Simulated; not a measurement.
# Ti2Sb2Er2, PBE: a self-consistent calculation at fixed positions

Program: an electronic-structure code (development build), plane waves with its own PAW datasets. The cell is a known structure type with other elements put in, at an estimated volume. It was generated, and needn't be a real material.

## Input

Lengths are in Å, energies in eV and positions fractional. Keys for the starting density, mixing and convergence are left out.

```yaml
crystal:
  lattice:
    - [4.274549, 0.0, 0.0]
    - [0.0, 4.274549, 0.0]
    - [0.0, 0.0, 8.039133]
  atoms:
    - { symbol: Ti, position: [0.75, 0.25, 0.0] }
    - { symbol: Ti, position: [0.25, 0.75, 0.0] }
    - { symbol: Sb, position: [0.25, 0.25, 0.2491] }
    - { symbol: Sb, position: [0.75, 0.75, 0.7509] }
    - { symbol: Er, position: [0.25, 0.25, 0.6569] }
    - { symbol: Er, position: [0.75, 0.75, 0.3431] }
kpoints:
  mp_grid: { grid: [4, 4, 3], shift: [0.0, 0.0, 0.5] }
magnetization:
  spin_polarized: false
scf:
  occupations: { method: fermi_dirac }
  lower_state_search: "off"
hamiltonian:
  pseudopotentials: { kind: paw }
  xc: pbe
basis:
  ecutwfc: 420
```

## Result

- Free energy: -42144.8219 eV per cell, -7024.1370 eV per atom (its zero depends on the PAW datasets)
- Energy extrapolated to zero smearing: -42144.2102 eV per cell
- Valence electrons: 98
- k-points at the start of the run: 12
- Spin: not polarised

Electrons near each atom are the smooth valence density's integral over a sphere (radii in Å: Ti 1.40, Sb 1.40, Er 1.40). The spheres may overlap, only waves up to 11 Å⁻¹ are summed, and the values aren't ionic charges.

| Atom | Electrons |
|---|---|
| Ti 1 | 10.73 |
| Ti 2 | 10.73 |
| Sb 3 | 13.33 |
| Sb 4 | 13.33 |
| Er 5 | 20.01 |
| Er 6 | 20.01 |

Long-wave Fourier components of the smooth valence density, as its integral over the cell times exp(-iG·r), in electrons:

| h k l | d, Å | Re | Im |
|---|---|---|---|
| 0 0 1 | 8.039 | -0.26 | 0.00 |
| 0 0 2 | 4.020 | -17.5 | 0.00 |
| 0 1 1 | 3.774 | 6.55 | 0.00 |
| 0 1 -1 | 3.774 | -6.55 | 0.00 |
| 1 0 1 | 3.774 | 6.55 | 0.00 |
| 1 0 -1 | 3.774 | -6.55 | 0.00 |
| 1 1 0 | 3.023 | -32.7 | 0.00 |
| 1 -1 0 | 3.023 | 32.7 | 0.00 |
| 0 1 2 | 2.928 | -26.4 | 0.00 |
| 0 1 -2 | 2.928 | 26.4 | 0.00 |
| 1 0 2 | 2.928 | -26.4 | 0.00 |
| 1 0 -2 | 2.928 | 26.4 | 0.00 |
| 1 1 1 | 2.829 | 29.1 | 0.00 |
| 1 1 -1 | 2.829 | 29.1 | 0.00 |

This state isn't known to be the ground state.
